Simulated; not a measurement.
# Be8Eu4, PBE: a self-consistent calculation at fixed positions

Program: an electronic-structure code (development build), plane waves with its own PAW datasets. The cell is disordered. It was generated, and needn't be a real material.

## Input

Lengths are in Å, energies in eV and positions fractional. Keys for the starting density, mixing and convergence are left out.

```yaml
crystal:
  lattice:
    - [6.435869, -0.861409, 0.142369]
    - [-0.956679, 5.57222, 0.38104]
    - [-0.000534, -1.32187, 6.387273]
  atoms:
    - { symbol: Be, position: [0.342323, 0.780134, 0.211297] }
    - { symbol: Be, position: [0.975878, 0.208989, 0.346414] }
    - { symbol: Be, position: [0.977205, 0.198843, 0.672219] }
    - { symbol: Be, position: [0.811004, 0.544382, 0.717448] }
    - { symbol: Be, position: [0.945424, 0.830944, 0.523451] }
    - { symbol: Be, position: [0.539562, 0.238733, 0.274489] }
    - { symbol: Be, position: [0.650372, 0.810116, 0.377339] }
    - { symbol: Be, position: [0.464059, 0.208719, 0.595047] }
    - { symbol: Eu, position: [0.210929, 0.129434, 0.991299] }
    - { symbol: Eu, position: [0.670442, 0.959668, 0.938937] }
    - { symbol: Eu, position: [0.907212, 0.568426, 0.130125] }
    - { symbol: Eu, position: [0.274683, 0.638791, 0.603257] }
kpoints:
  mp_grid: { grid: [3, 4, 3], shift: [0.0, 0.0, 0.0] }
magnetization:
  spin_polarized: false
scf:
  occupations: { method: fermi_dirac }
  lower_state_search: "off"
hamiltonian:
  pseudopotentials: { kind: paw }
  xc: pbe
basis:
  ecutwfc: 420
```

## Result

- Free energy: -35774.3218 eV per cell, -2981.1935 eV per atom (its zero depends on the PAW datasets)
- Energy extrapolated to zero smearing: -35772.7586 eV per cell
- Valence electrons: 84
- k-points at the start of the run: 19
- Spin: not polarised

Electrons near each atom are the smooth valence density's integral over a sphere (radii in Å: Be 1.31, Eu 1.40). The spheres may overlap, only waves up to 11 Å⁻¹ are summed, and the values aren't ionic charges.

| Atom | Electrons |
|---|---|
| Be 1 | 1.69 |
| Be 2 | 1.66 |
| Be 3 | 1.84 |
| Be 4 | 1.60 |
| Be 5 | 1.87 |
| Be 6 | 1.65 |
| Be 7 | 1.67 |
| Be 8 | 1.48 |
| Eu 9 | 14.82 |
| Eu 10 | 14.85 |
| Eu 11 | 14.86 |
| Eu 12 | 14.81 |

Long-wave Fourier components of the smooth valence density, as its integral over the cell times exp(-iG·r), in electrons:

| h k l | d, Å | Re | Im |
|---|---|---|---|
| 0 0 1 | 6.464 | 20.8 | 2.97 |
| 1 0 0 | 6.203 | 6.85 | -5.29 |
| 0 1 0 | 5.370 | 2.77 | 8.60 |
| 1 -1 0 | 4.817 | -7.17 | 4.57 |
| 1 0 1 | 4.496 | 13.4 | 2.60 |
| 1 0 -1 | 4.455 | -2.96 | 20.0 |
| 0 1 -1 | 4.410 | 19.2 | -16.9 |
| 1 -1 1 | 4.104 | -7.17 | -8.68 |
| 0 1 1 | 3.898 | 14.7 | -2.29 |
| 1 -1 -1 | 3.659 | 22.1 | -8.68 |
| 1 1 0 | 3.575 | -15.1 | 2.20 |
| 1 1 -1 | 3.237 | -18.8 | -16.6 |
| 0 0 2 | 3.232 | 18.1 | -12.3 |
| 2 -1 0 | 3.109 | 0.00 | -18.6 |

This state isn't known to be the ground state.
